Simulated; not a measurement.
# Ga8Eu2, r2SCAN: a self-consistent calculation at fixed positions

Program: an electronic-structure code (development build), plane waves with its own PAW datasets. The cell matches entry 1524757 of the Crystallography Open Database, at 0.967 times its volume per atom.

## Input

Lengths are in Å, energies in eV and positions fractional. Keys for the starting density, mixing and convergence are left out.

```yaml
crystal:
  lattice:
    - [0.0, 0.0, 10.60101902]
    - [4.37094254, 0.0, 0.0]
    - [0.0, 4.37094254, 0.0]
  atoms:
    - { symbol: Ga, position: [0.25, 0.0, 0.5] }
    - { symbol: Ga, position: [0.75, 0.5, 0.0] }
    - { symbol: Ga, position: [0.25, 0.5, 0.0] }
    - { symbol: Ga, position: [0.75, 0.0, 0.5] }
    - { symbol: Ga, position: [0.38, 0.0, 0.0] }
    - { symbol: Ga, position: [0.88, 0.5, 0.5] }
    - { symbol: Ga, position: [0.12, 0.5, 0.5] }
    - { symbol: Ga, position: [0.62, 0.0, 0.0] }
    - { symbol: Eu, position: [0.0, 0.0, 0.0] }
    - { symbol: Eu, position: [0.5, 0.5, 0.5] }
kpoints:
  mp_grid: { grid: [2, 4, 4], shift: [0.0, 0.0, 0.0] }
magnetization:
  spin_polarized: true
scf:
  occupations: { method: fermi_dirac }
hamiltonian:
  pseudopotentials: { kind: paw }
  xc: r2scan
basis:
  ecutwfc: 500
```

## Result

- Free energy: -47887.7577 eV per cell, -4788.7758 eV per atom (its zero depends on the PAW datasets)
- Energy extrapolated to zero smearing: -47887.7045 eV per cell
- Valence electrons: 138
- k-points at the start of the run: 12
- Spin: collinear
- Total spin moment of the cell: about 13.9 μB

Electrons near each atom are the smooth valence density's integral over a sphere (radii in Å: Ga 1.40, Eu 1.40). The spheres may overlap, only waves up to 11 Å⁻¹ are summed, and the values aren't ionic charges. The spin moments are the program's own, from other spheres that don't overlap.

| Atom | Electrons | Spin moment, μB |
|---|---|---|
| Ga 1 | 12.15 | -0.01 |
| Ga 2 | 12.15 | -0.01 |
| Ga 3 | 12.15 | -0.01 |
| Ga 4 | 12.15 | -0.01 |
| Ga 5 | 12.25 | -0.01 |
| Ga 6 | 12.25 | -0.01 |
| Ga 7 | 12.25 | -0.01 |
| Ga 8 | 12.25 | -0.01 |
| Eu 9 | 14.74 | 6.86 |
| Eu 10 | 14.74 | 6.86 |

Long-wave Fourier components of the smooth valence density, as its integral over the cell times exp(-iG·r), in electrons:

| h k l | d, Å | Re | Im |
|---|---|---|---|
| 2 0 0 | 5.301 | -15.2 | 0.00 |
| 1 0 1 | 4.041 | -6.52 | 0.00 |
| 1 0 -1 | 4.041 | -6.52 | 0.00 |
| 1 1 0 | 4.041 | -6.52 | 0.00 |
| 1 -1 0 | 4.041 | -6.52 | 0.00 |
| 0 1 1 | 3.091 | 19.8 | 0.00 |
| 0 1 -1 | 3.091 | 19.8 | 0.00 |
| 3 0 1 | 2.748 | 40.0 | 0.00 |
| 3 0 -1 | 2.748 | 40.0 | 0.00 |
| 3 1 0 | 2.748 | 40.0 | 0.00 |
| 3 -1 0 | 2.748 | 40.0 | 0.00 |
| 2 1 1 | 2.670 | 53.6 | 0.00 |
| 2 1 -1 | 2.670 | 53.6 | 0.00 |
| 2 -1 1 | 2.670 | 53.6 | 0.00 |

This state isn't known to be the ground state.
